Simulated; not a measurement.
# LiCo, PBE: a self-consistent calculation at fixed positions

Program: an electronic-structure code (development build), plane waves with its own PAW datasets. The system is an isolated atom, molecule or cluster in a periodic box.

## Input

Lengths are in Å, energies in eV and positions fractional. Keys for the starting density, mixing and convergence are left out.

```yaml
crystal:
  lattice:
    - [8.832919, 0.0, 0.0]
    - [0.0, 5.859998, 0.0]
    - [0.0, 0.0, 9.529768]
  atoms:
    - { symbol: Li, position: [0.374007, 0.738998, 0.104617] }
    - { symbol: Co, position: [0.424865, 0.793576, 0.81567] }
kpoints:
  mp_grid: { grid: [1, 1, 1], shift: [0.0, 0.0, 0.0] }
magnetization:
  spin_polarized: false
scf:
  occupations: { method: fermi_dirac }
  lower_state_search: "off"
hamiltonian:
  pseudopotentials: { kind: paw }
  xc: pbe
basis:
  ecutwfc: 420
```

## Result

- Free energy: -5324.9072 eV per cell, -2662.4536 eV per atom (its zero depends on the PAW datasets)
- Energy extrapolated to zero smearing: -5324.6574 eV per cell
- Valence electrons: 20
- k-points at the start of the run: 1
- Spin: not polarised

Electrons near each atom are the smooth valence density's integral over a sphere (radii in Å: Li 1.40, Co 1.39). The spheres may overlap, only waves up to 11 Å⁻¹ are summed, and the values aren't ionic charges.

| Atom | Electrons |
|---|---|
| Li 1 | 2.21 |
| Co 2 | 15.85 |

Long-wave Fourier components of the smooth valence density, as its integral over the cell times exp(-iG·r), in electrons:

| h k l | d, Å | Re | Im |
|---|---|---|---|
| 0 0 1 | 9.530 | 8.86 | 13.8 |
| 1 0 0 | 8.833 | -16.4 | -9.23 |
| 1 0 1 | 6.478 | -1.41 | -16.3 |
| 1 0 -1 | 6.478 | -12.8 | 7.68 |
| 0 1 0 | 5.860 | 4.06 | 17.2 |
| 0 1 1 | 4.992 | -10.5 | 11.4 |
| 0 1 -1 | 4.992 | 13.6 | 3.86 |
| 1 1 0 | 4.883 | 4.55 | -16.1 |
| 1 -1 0 | 4.883 | -11.5 | 12.6 |
| 0 0 2 | 4.765 | -9.16 | 9.11 |
| 2 0 0 | 4.417 | 8.54 | 13.9 |
| 1 1 1 | 4.346 | 14.6 | -5.12 |
| 1 1 -1 | 4.346 | -9.77 | -8.63 |
| 1 -1 1 | 4.346 | -13.9 | -2.64 |

This state isn't known to be the ground state.
